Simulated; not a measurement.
# YSi2Pd2, r2SCAN: a self-consistent calculation at fixed positions

Program: an electronic-structure code (development build), plane waves with its own PAW datasets. The cell is a known structure type with other elements put in, then strained and with its atoms displaced. It was generated, and needn't be a real material.

## Input

Lengths are in Å, energies in eV and positions fractional. Keys for the starting density, mixing and convergence are left out.

```yaml
crystal:
  lattice:
    - [-0.021646, 4.216084, -0.0078]
    - [4.097823, -0.021646, 0.013879]
    - [2.02172, 2.106418, -4.897649]
  atoms:
    - { symbol: "Y", position: [0.036857, 0.977157, 0.989962] }
    - { symbol: Si, position: [0.378471, 0.361293, 0.262699] }
    - { symbol: Si, position: [0.594469, 0.664946, 0.734116] }
    - { symbol: Pd, position: [0.709704, 0.294165, 0.493189] }
    - { symbol: Pd, position: [0.30085, 0.778409, 0.47963] }
kpoints:
  mp_grid: { grid: [5, 5, 4], shift: [0.5, 0.0, 0.0] }
magnetization:
  spin_polarized: false
scf:
  occupations: { method: gaussian, width: 0.0602 }
  lower_state_search: "off"
hamiltonian:
  pseudopotentials: { kind: paw }
  xc: r2scan
basis:
  ecutwfc: 500
```

## Result

- Free energy: -19112.8984 eV per cell, -3822.5797 eV per atom (its zero depends on the PAW datasets)
- Energy extrapolated to zero smearing: -19112.8964 eV per cell
- Valence electrons: 55
- k-points at the start of the run: 51
- Spin: not polarised

Electrons near each atom are the smooth valence density's integral over a sphere (radii in Å: Y 1.40, Si 1.40, Pd 1.40). The spheres may overlap, only waves up to 11 Å⁻¹ are summed, and the values aren't ionic charges.

| Atom | Electrons |
|---|---|
| Y 1 | 8.82 |
| Si 2 | 3.98 |
| Si 3 | 3.92 |
| Pd 4 | 17.82 |
| Pd 5 | 17.87 |

Long-wave Fourier components of the smooth valence density, as its integral over the cell times exp(-iG·r), in electrons:

| h k l | d, Å | Re | Im |
|---|---|---|---|
| 0 0 1 | 4.901 | -22.6 | -2.09 |
| 1 0 1 | 3.878 | 11.2 | -1.01 |
| 1 0 0 | 3.868 | -4.21 | -1.56 |
| 0 1 0 | 3.789 | 3.10 | 1.46 |
| 0 1 1 | 3.772 | 6.13 | 1.22 |
| 1 -1 0 | 2.954 | -14.7 | -5.78 |
| 1 1 1 | 2.923 | -15.1 | 3.86 |
| 1 0 2 | 2.587 | 1.34 | -0.91 |
| 1 0 -1 | 2.578 | 11.5 | -1.95 |
| 0 1 -1 | 2.563 | 5.39 | 0.22 |
| 0 1 2 | 2.546 | 2.17 | 1.23 |
| 1 -1 1 | 2.538 | 22.0 | 3.95 |
| 1 -1 -1 | 2.522 | 22.3 | 0.34 |
| 1 1 0 | 2.513 | 22.6 | -5.35 |

This state isn't known to be the ground state.
